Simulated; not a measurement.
# Pt4Zr4Ge4, r2SCAN: a self-consistent calculation at fixed positions

Program: an electronic-structure code (development build), plane waves with its own PAW datasets. The cell is a slab in vacuum. It was generated, and needn't be a real material.

## Input

Lengths are in Å, energies in eV and positions fractional. Keys for the starting density, mixing and convergence are left out.

```yaml
crystal:
  lattice:
    - [8.013165, 0.0, 0.0]
    - [0.052251, -4.066233, 0.0]
    - [0.0, 0.0, 15.391588]
  atoms:
    - { symbol: Pt, position: [0.064651, 0.240974, 0.029616] }
    - { symbol: Pt, position: [0.571331, 0.749885, 0.116784] }
    - { symbol: Pt, position: [0.434075, 0.228044, 0.244646] }
    - { symbol: Pt, position: [0.937268, 0.732367, 0.337792] }
    - { symbol: Zr, position: [0.680296, 0.220767, 0.409295] }
    - { symbol: Zr, position: [0.184649, 0.73101, 0.167592] }
    - { symbol: Zr, position: [0.817534, 0.242583, 0.192163] }
    - { symbol: Zr, position: [0.317593, 0.732678, 0.384509] }
    - { symbol: Ge, position: [0.373452, 0.250203, 0.072345] }
    - { symbol: Ge, position: [0.875546, 0.756283, 0.066545] }
    - { symbol: Ge, position: [0.117609, 0.234859, 0.290857] }
    - { symbol: Ge, position: [0.623574, 0.744739, 0.286351] }
kpoints:
  mp_grid: { grid: [3, 5, 1], shift: [0.5, 0.5, 0.0] }
magnetization:
  spin_polarized: false
scf:
  occupations: { method: fermi_dirac }
  lower_state_search: "off"
hamiltonian:
  pseudopotentials: { kind: paw }
  xc: r2scan
basis:
  ecutwfc: 500
```

## Result

- Free energy: -84141.6183 eV per cell, -7011.8015 eV per atom (its zero depends on the PAW datasets)
- Energy extrapolated to zero smearing: -84141.4430 eV per cell
- Valence electrons: 176
- k-points at the start of the run: 8
- Spin: not polarised

Electrons near each atom are the smooth valence density's integral over a sphere (radii in Å: Pt 1.40, Zr 1.40, Ge 1.40). The spheres may overlap, only waves up to 11 Å⁻¹ are summed, and the values aren't ionic charges.

| Atom | Electrons |
|---|---|
| Pt 1 | 16.90 |
| Pt 2 | 16.99 |
| Pt 3 | 17.06 |
| Pt 4 | 16.98 |
| Zr 5 | 9.74 |
| Zr 6 | 9.82 |
| Zr 7 | 9.81 |
| Zr 8 | 9.72 |
| Ge 9 | 12.89 |
| Ge 10 | 13.02 |
| Ge 11 | 13.18 |
| Ge 12 | 13.25 |

Long-wave Fourier components of the smooth valence density, as its integral over the cell times exp(-iG·r), in electrons:

| h k l | d, Å | Re | Im |
|---|---|---|---|
| 0 0 1 | 15.392 | 31.6 | -121 |
| 1 0 0 | 8.012 | 0.63 | 0.44 |
| 0 0 2 | 7.696 | -20.9 | -12.5 |
| 1 0 1 | 7.107 | 7.44 | 0.27 |
| 1 0 -1 | 7.107 | 3.90 | -13.3 |
| 1 0 2 | 5.550 | 10.4 | 8.87 |
| 1 0 -2 | 5.550 | 15.5 | -10.9 |
| 0 0 3 | 5.130 | 29.3 | -23.8 |
| 1 0 3 | 4.321 | 30.3 | -6.87 |
| 1 0 -3 | 4.321 | 20.2 | -1.21 |
| 0 1 0 | 4.066 | 2.24 | 0.32 |
| 2 0 0 | 4.006 | 17.4 | -0.76 |
| 0 1 1 | 3.931 | 5.61 | -9.67 |
| 0 1 -1 | 3.931 | -3.82 | -7.08 |

This state isn't known to be the ground state.
